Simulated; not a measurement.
# Cs2Cl6Hf, r2SCAN: a self-consistent calculation at fixed positions

Program: an electronic-structure code (development build), plane waves with its own PAW datasets. The cell is a known structure type with other elements put in, at an estimated volume. It was generated, and needn't be a real material.

## Input

Lengths are in Å, energies in eV and positions fractional. Keys for the starting density, mixing and convergence are left out.

```yaml
crystal:
  lattice:
    - [0.0, 5.100699, 5.100699]
    - [5.100699, 0.0, 5.100699]
    - [5.100699, 5.100699, 0.0]
  atoms:
    - { symbol: Cs, position: [0.25, 0.25, 0.25] }
    - { symbol: Cs, position: [0.75, 0.75, 0.75] }
    - { symbol: Cl, position: [0.7698, 0.2302, 0.2302] }
    - { symbol: Cl, position: [0.2302, 0.7698, 0.2302] }
    - { symbol: Cl, position: [0.2302, 0.7698, 0.7698] }
    - { symbol: Cl, position: [0.7698, 0.2302, 0.7698] }
    - { symbol: Cl, position: [0.2302, 0.2302, 0.7698] }
    - { symbol: Cl, position: [0.7698, 0.7698, 0.2302] }
    - { symbol: Hf, position: [0.0, 0.0, 0.0] }
kpoints:
  mp_grid: { grid: [3, 3, 3], shift: [0.0, 0.0, 0.0] }
magnetization:
  spin_polarized: false
scf:
  occupations: { method: fermi_dirac, width: 0.0664 }
  lower_state_search: "off"
hamiltonian:
  pseudopotentials: { kind: paw }
  xc: r2scan
basis:
  ecutwfc: 500
```

## Result

- Free energy: -33626.5089 eV per cell, -3736.2788 eV per atom (its zero depends on the PAW datasets)
- Energy extrapolated to zero smearing: -33626.5089 eV per cell
- Valence electrons: 86
- k-points at the start of the run: 4
- Spin: not polarised

Electrons near each atom are the smooth valence density's integral over a sphere (radii in Å: Cs 1.40, Cl 1.28, Hf 1.40). The spheres may overlap, only waves up to 11 Å⁻¹ are summed, and the values aren't ionic charges.

| Atom | Electrons |
|---|---|
| Cs 1 | 6.69 |
| Cs 2 | 6.69 |
| Cl 3 | 6.33 |
| Cl 4 | 6.33 |
| Cl 5 | 6.33 |
| Cl 6 | 6.33 |
| Cl 7 | 6.33 |
| Cl 8 | 6.33 |
| Hf 9 | 24.33 |

Long-wave Fourier components of the smooth valence density, as its integral over the cell times exp(-iG·r), in electrons:

| h k l | d, Å | Re | Im |
|---|---|---|---|
| 0 0 1 | 5.890 | 27.2 | 0.00 |
| 0 1 0 | 5.890 | 27.2 | 0.00 |
| 1 0 0 | 5.890 | 27.2 | 0.00 |
| 1 1 1 | 5.890 | 27.2 | 0.00 |
| 0 1 1 | 5.101 | 21.7 | 0.00 |
| 1 0 1 | 5.101 | 21.7 | 0.00 |
| 1 1 0 | 5.101 | 21.7 | 0.00 |
| 0 1 -1 | 3.607 | 19.1 | 0.00 |
| 1 0 -1 | 3.607 | 19.1 | 0.00 |
| 1 1 2 | 3.607 | 19.1 | 0.00 |
| 1 2 1 | 3.607 | 19.1 | 0.00 |
| 1 -1 0 | 3.607 | 19.1 | 0.00 |
| 2 1 1 | 3.607 | 19.1 | 0.00 |
| 0 1 2 | 3.076 | 16.7 | 0.00 |

This state isn't known to be the ground state.
